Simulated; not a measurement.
# Ag2S2Fe2O2, r2SCAN +U: a self-consistent calculation at fixed positions

Program: an electronic-structure code (development build), plane waves with its own PAW datasets. The cell is a known structure type with other elements put in, at an estimated volume. It was generated, and needn't be a real material.

## Input

Lengths are in Å, energies in eV and positions fractional. Keys for the starting density, mixing and convergence are left out.

```yaml
crystal:
  lattice:
    - [4.011114, 0.0, 0.0]
    - [0.0, 4.011114, 0.0]
    - [0.0, 0.0, 9.072995]
  atoms:
    - { symbol: Ag, position: [0.75, 0.25, 0.5] }
    - { symbol: Ag, position: [0.25, 0.75, 0.5] }
    - { symbol: S, position: [0.25, 0.25, 0.3442] }
    - { symbol: S, position: [0.75, 0.75, 0.6558] }
    - { symbol: Fe, position: [0.25, 0.75, 0.0] }
    - { symbol: Fe, position: [0.75, 0.25, 0.0] }
    - { symbol: O, position: [0.25, 0.25, 0.9256] }
    - { symbol: O, position: [0.75, 0.75, 0.0744] }
kpoints:
  mp_grid: { grid: [5, 5, 2], shift: [0.0, 0.0, 0.5] }
magnetization:
  spin_polarized: false
scf:
  occupations: { method: methfessel_paxton, width: 0.0396 }
  lower_state_search: "off"
hamiltonian:
  pseudopotentials: { kind: paw }
  xc: r2scan
  hubbard:
    projectors: all-electron-ortho-atomic
    sites: [{ species: Fe, l: d, u_eff: 5.47 }]
basis:
  ecutwfc: 500
```

## Result

- Free energy: -27111.9919 eV per cell, -3388.9990 eV per atom (its zero depends on the PAW datasets)
- Energy extrapolated to zero smearing: -27111.9917 eV per cell
- Valence electrons: 94
- k-points at the start of the run: 6
- Spin: not polarised

Electrons near each atom are the smooth valence density's integral over a sphere (radii in Å: Ag 1.40, S 1.32, Fe 1.40, O 0.95). The spheres may overlap, only waves up to 11 Å⁻¹ are summed, and the values aren't ionic charges.

| Atom | Electrons |
|---|---|
| Ag 1 | 18.29 |
| Ag 2 | 18.29 |
| S 3 | 5.33 |
| S 4 | 5.33 |
| Fe 5 | 15.25 |
| Fe 6 | 15.25 |
| O 7 | 5.59 |
| O 8 | 5.59 |

Eigenvalues of the Hubbard occupation matrices (for one spin):

- Fe 5 3d: 0.15 0.56 0.56 0.98 0.99
- Fe 6 3d: 0.15 0.56 0.56 0.98 0.99

Long-wave Fourier components of the smooth valence density, as its integral over the cell times exp(-iG·r), in electrons:

| h k l | d, Å | Re | Im |
|---|---|---|---|
| 0 0 1 | 9.073 | -1.29 | 0.00 |
| 0 0 2 | 4.537 | 61.0 | 0.00 |
| 0 1 1 | 3.669 | -1.14 | 0.00 |
| 0 1 -1 | 3.669 | 1.14 | 0.00 |
| 1 0 1 | 3.669 | -1.14 | 0.00 |
| 1 0 -1 | 3.669 | 1.14 | 0.00 |
| 0 0 3 | 3.024 | 3.82 | 0.00 |
| 0 1 2 | 3.005 | 12.1 | 0.00 |
| 0 1 -2 | 3.005 | -12.1 | 0.00 |
| 1 0 2 | 3.005 | 12.1 | 0.00 |
| 1 0 -2 | 3.005 | -12.1 | 0.00 |
| 1 1 0 | 2.836 | 32.9 | 0.00 |
| 1 -1 0 | 2.836 | -32.9 | 0.00 |
| 1 1 1 | 2.707 | -6.90 | 0.00 |

A later search on this cell and these settings reached a state 585 meV per atom lower, so the state above isn't the ground state.
